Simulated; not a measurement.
# Ir2C2O6, RPBE: a self-consistent calculation at fixed positions

Program: an electronic-structure code (development build), plane waves with its own PAW datasets. The cell is a known structure type with other elements put in, at an estimated volume. It was generated, and needn't be a real material.

## Input

Lengths are in Å, energies in eV and positions fractional. Keys for the starting density, mixing and convergence are left out.

```yaml
crystal:
  lattice:
    - [4.741889, 0.0, 0.0]
    - [-2.370944, 4.106597, 0.0]
    - [-2.370944, 1.368862, 5.050327]
  atoms:
    - { symbol: Ir, position: [0.0, 0.0, 0.0] }
    - { symbol: Ir, position: [0.5, 0.5, 0.5] }
    - { symbol: C, position: [0.25, 0.75, 0.75] }
    - { symbol: C, position: [0.75, 0.25, 0.25] }
    - { symbol: O, position: [0.9701, 0.4701, 0.75] }
    - { symbol: O, position: [0.5299, 0.75, 0.75] }
    - { symbol: O, position: [0.25, 0.0299, 0.75] }
    - { symbol: O, position: [0.0299, 0.5299, 0.25] }
    - { symbol: O, position: [0.4701, 0.25, 0.25] }
    - { symbol: O, position: [0.75, 0.9701, 0.25] }
kpoints:
  mp_grid: { grid: [5, 5, 4], shift: [0.0, 0.0, 0.5] }
magnetization:
  spin_polarized: false
scf:
  occupations: { method: cold, width: 0.1385 }
  lower_state_search: "off"
hamiltonian:
  pseudopotentials: { kind: paw }
  xc: rpbe
basis:
  ecutwfc: 420
```

## Result

- Free energy: -27806.3510 eV per cell, -2780.6351 eV per atom (its zero depends on the PAW datasets)
- Energy extrapolated to zero smearing: -27806.3461 eV per cell
- Valence electrons: 78
- k-points at the start of the run: 30
- Spin: not polarised

Electrons near each atom are the smooth valence density's integral over a sphere (radii in Å: Ir 1.40, C 1.06, O 0.95). The spheres may overlap, only waves up to 11 Å⁻¹ are summed, and the values aren't ionic charges.

| Atom | Electrons |
|---|---|
| Ir 1 | 15.98 |
| Ir 2 | 15.98 |
| C 3 | 5.54 |
| C 4 | 5.54 |
| O 5 | 5.92 |
| O 6 | 5.92 |
| O 7 | 5.92 |
| O 8 | 5.92 |
| O 9 | 5.92 |
| O 10 | 5.92 |

Long-wave Fourier components of the smooth valence density, as its integral over the cell times exp(-iG·r), in electrons:

| h k l | d, Å | Re | Im |
|---|---|---|---|
| 0 1 1 | 3.610 | 12.1 | 0.00 |
| 1 0 -1 | 3.610 | 12.1 | 0.00 |
| 1 -1 0 | 3.610 | 12.1 | 0.00 |
| 1 -1 -2 | 2.784 | 27.4 | 0.00 |
| 0 1 -1 | 2.784 | 27.4 | 0.00 |
| 1 0 1 | 2.784 | 27.4 | 0.00 |
| 0 0 2 | 2.525 | -9.90 | 0.00 |
| 2 -1 -1 | 2.371 | 8.61 | 0.00 |
| 1 1 0 | 2.371 | 8.61 | 0.00 |
| 1 -2 -1 | 2.371 | 8.61 | 0.00 |
| 1 1 -1 | 2.146 | -15.2 | 0.00 |
| 1 -2 0 | 2.146 | 15.2 | 0.00 |
| 1 -2 -2 | 2.146 | -15.2 | 0.00 |
| 2 -1 0 | 2.146 | -15.2 | 0.00 |

This state isn't known to be the ground state.
